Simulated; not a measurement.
# SNa2, BLYP: a self-consistent calculation at fixed positions

Program: an electronic-structure code (development build), plane waves with its own PAW datasets. The cell is a known structure type with other elements put in, at an estimated volume. It was generated, and needn't be a real material.

## Input

Lengths are in Å, energies in eV and positions fractional. Keys for the starting density, mixing and convergence are left out.

```yaml
crystal:
  lattice:
    - [0.0, 3.217476, 3.217476]
    - [3.217476, 0.0, 3.217476]
    - [3.217476, 3.217476, 0.0]
  atoms:
    - { symbol: S, position: [0.0, 0.0, 0.0] }
    - { symbol: Na, position: [0.25, 0.25, 0.25] }
    - { symbol: Na, position: [0.75, 0.75, 0.75] }
kpoints:
  mp_grid: { grid: [5, 5, 5], shift: [0.0, 0.0, 0.0] }
magnetization:
  spin_polarized: false
scf:
  occupations: { method: fermi_dirac }
  lower_state_search: "off"
hamiltonian:
  pseudopotentials: { kind: paw }
  xc: blyp
basis:
  ecutwfc: 420
```

## Result

- Free energy: -3888.9874 eV per cell, -1296.3291 eV per atom (its zero depends on the PAW datasets)
- Energy extrapolated to zero smearing: -3888.9874 eV per cell
- Valence electrons: 24
- k-points at the start of the run: 10
- Spin: not polarised

Electrons near each atom are the smooth valence density's integral over a sphere (radii in Å: S 1.32, Na 1.40). The spheres may overlap, only waves up to 11 Å⁻¹ are summed, and the values aren't ionic charges.

| Atom | Electrons |
|---|---|
| S 1 | 5.36 |
| Na 2 | 8.35 |
| Na 3 | 8.35 |

Long-wave Fourier components of the smooth valence density, as its integral over the cell times exp(-iG·r), in electrons:

| h k l | d, Å | Re | Im |
|---|---|---|---|
| 0 0 1 | 3.715 | 3.76 | 0.00 |
| 0 1 0 | 3.715 | 3.76 | 0.00 |
| 1 0 0 | 3.715 | 3.76 | 0.00 |
| 1 1 1 | 3.715 | 3.76 | 0.00 |
| 0 1 1 | 3.217 | -10.6 | 0.00 |
| 1 0 1 | 3.217 | -10.6 | 0.00 |
| 1 1 0 | 3.217 | -10.6 | 0.00 |
| 0 1 -1 | 2.275 | 12.9 | 0.00 |
| 1 0 -1 | 2.275 | 12.9 | 0.00 |
| 1 1 2 | 2.275 | 12.9 | 0.00 |
| 1 2 1 | 2.275 | 12.9 | 0.00 |
| 1 -1 0 | 2.275 | 12.9 | 0.00 |
| 2 1 1 | 2.275 | 12.9 | 0.00 |
| 0 1 2 | 1.940 | 0.61 | 0.00 |

This state isn't known to be the ground state.
